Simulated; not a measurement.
# Tl2K2O2, PBE: a self-consistent calculation at fixed positions

Program: an electronic-structure code (development build), plane waves with its own PAW datasets. The cell is strained, with displaced atoms. It was generated, and needn't be a real material.

## Input

Lengths are in Å, energies in eV and positions fractional. Keys for the starting density, mixing and convergence are left out.

```yaml
crystal:
  lattice:
    - [0.000833, 3.572656, 0.009635]
    - [6.321663, -1.784848, -0.02413]
    - [1.77208, -0.015626, -5.959048]
  atoms:
    - { symbol: Tl, position: [0.287381, 0.714008, 0.824189] }
    - { symbol: Tl, position: [0.68954, 0.310961, 0.146241] }
    - { symbol: K, position: [0.214258, 0.273466, 0.652697] }
    - { symbol: K, position: [0.827044, 0.76197, 0.352192] }
    - { symbol: O, position: [0.74441, 0.493868, 0.771664] }
    - { symbol: O, position: [0.284919, 0.500066, 0.234588] }
kpoints:
  mp_grid: { grid: [5, 3, 3], shift: [0.5, 0.5, 0.0] }
magnetization:
  spin_polarized: false
scf:
  occupations: { method: fermi_dirac }
  lower_state_search: "off"
hamiltonian:
  pseudopotentials: { kind: paw }
  xc: pbe
basis:
  ecutwfc: 420
```

## Result

- Free energy: -27098.6124 eV per cell, -4516.4354 eV per atom (its zero depends on the PAW datasets)
- Energy extrapolated to zero smearing: -27098.6123 eV per cell
- Valence electrons: 56
- k-points at the start of the run: 23
- Spin: not polarised

Electrons near each atom are the smooth valence density's integral over a sphere (radii in Å: Tl 1.40, K 1.40, O 0.95). The spheres may overlap, only waves up to 11 Å⁻¹ are summed, and the values aren't ionic charges.

| Atom | Electrons |
|---|---|
| Tl 1 | 11.36 |
| Tl 2 | 11.39 |
| K 3 | 7.97 |
| K 4 | 7.91 |
| O 5 | 5.64 |
| O 6 | 5.59 |

Long-wave Fourier components of the smooth valence density, as the integral over the cell of the density times exp(-iG·r), in electrons:

| h k l | d, Å | Re | Im |
|---|---|---|---|
| 0 1 0 | 6.054 | -18.4 | 0.28 |
| 0 0 1 | 5.954 | 3.96 | 1.12 |
| 0 1 1 | 5.030 | -9.06 | -1.75 |
| 0 1 -1 | 3.740 | 0.31 | -1.05 |
| 1 0 0 | 3.428 | -2.31 | -0.72 |
| 1 -1 0 | 3.425 | -1.37 | -2.20 |
| 1 -1 -1 | 3.086 | -10.7 | 0.88 |
| 0 2 1 | 3.080 | 6.30 | -1.32 |
| 1 0 1 | 3.074 | 5.48 | 1.72 |
| 0 1 2 | 3.040 | -10.8 | 0.06 |
| 0 2 0 | 3.027 | -12.2 | 4.36 |
| 0 0 2 | 2.977 | -18.1 | -0.71 |
| 1 0 -1 | 2.877 | -13.6 | 0.73 |
| 1 -1 1 | 2.863 | -11.2 | -3.72 |

This state isn't known to be the ground state.
